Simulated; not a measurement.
# Ag4Sb3S8, PBE: a self-consistent calculation at fixed positions

Program: an electronic-structure code (development build), plane waves with its own PAW datasets. The cell is a crystal's, with a point defect. It was generated, and needn't be a real material.

## Input

Lengths are in Å, energies in eV and positions fractional. Keys for the starting density, mixing and convergence are left out.

```yaml
crystal:
  lattice:
    - [-0.010262, 4.406231, -0.006486]
    - [6.470247, -2.218076, -0.003702]
    - [2.008338, 0.014605, -13.014009]
  atoms:
    - { symbol: Ag, position: [0.0152, 0.008135, 0.740688] }
    - { symbol: Ag, position: [0.019263, 0.998804, 0.250873] }
    - { symbol: Ag, position: [0.525099, 0.049749, 0.490299] }
    - { symbol: Ag, position: [0.507998, 0.012341, 0.006224] }
    - { symbol: Sb, position: [0.211551, 0.528802, 0.371516] }
    - { symbol: Sb, position: [0.315145, 0.512695, 0.870269] }
    - { symbol: Sb, position: [0.765716, 0.492136, 0.630958] }
    - { symbol: S, position: [0.5507, 0.304469, 0.31339] }
    - { symbol: S, position: [0.780566, 0.308221, 0.80667] }
    - { symbol: S, position: [0.560544, 0.729212, 0.70309] }
    - { symbol: S, position: [0.190015, 0.72276, 0.209747] }
    - { symbol: S, position: [0.358527, 0.269135, 0.586269] }
    - { symbol: S, position: [0.956078, 0.202509, 0.099481] }
    - { symbol: S, position: [0.724009, 0.784171, 0.421928] }
    - { symbol: S, position: [0.064222, 0.801158, 0.915719] }
kpoints:
  mp_grid: { grid: [4, 3, 2], shift: [0.0, 0.5, 0.0] }
magnetization:
  spin_polarized: false
scf:
  occupations: { method: fermi_dirac }
  lower_state_search: "off"
hamiltonian:
  pseudopotentials: { kind: paw }
  xc: pbe
basis:
  ecutwfc: 420
```

## Result

- Free energy: -57030.5977 eV per cell, -3802.0398 eV per atom (its zero depends on the PAW datasets)
- Energy extrapolated to zero smearing: -57030.4438 eV per cell
- Valence electrons: 169
- k-points at the start of the run: 14
- Spin: not polarised

Electrons near each atom are the smooth valence density's integral over a sphere (radii in Å: Ag 1.40, Sb 1.40, S 1.32). The spheres may overlap, only waves up to 11 Å⁻¹ are summed, and the values aren't ionic charges.

| Atom | Electrons |
|---|---|
| Ag 1 | 18.04 |
| Ag 2 | 18.09 |
| Ag 3 | 18.00 |
| Ag 4 | 17.95 |
| Sb 5 | 13.02 |
| Sb 6 | 12.91 |
| Sb 7 | 13.43 |
| S 8 | 5.11 |
| S 9 | 5.33 |
| S 10 | 5.45 |
| S 11 | 5.27 |
| S 12 | 5.68 |
| S 13 | 5.16 |
| S 14 | 5.27 |
| S 15 | 5.21 |

Long-wave Fourier components of the smooth valence density, as its integral over the cell times exp(-iG·r), in electrons:

| h k l | d, Å | Re | Im |
|---|---|---|---|
| 0 0 1 | 13.012 | -11.8 | 8.53 |
| 0 0 2 | 6.506 | -9.05 | 12.8 |
| 0 1 0 | 6.388 | 27.7 | -4.18 |
| 0 1 1 | 6.118 | 12.2 | -8.30 |
| 0 1 -1 | 5.415 | 8.38 | 15.0 |
| 0 1 2 | 4.955 | -2.29 | -18.7 |
| 0 0 3 | 4.337 | 10.7 | 2.44 |
| 0 1 -2 | 4.244 | 12.8 | 6.25 |
| 1 -1 0 | 4.172 | -1.54 | 1.37 |
| 1 0 0 | 4.159 | -1.53 | -6.56 |
| 1 -1 -1 | 4.029 | -8.56 | 2.05 |
| 1 0 1 | 4.024 | -5.80 | -14.5 |
| 1 -1 1 | 3.919 | 1.76 | 17.1 |
| 1 0 -1 | 3.902 | 15.5 | -5.27 |

This state isn't known to be the ground state.
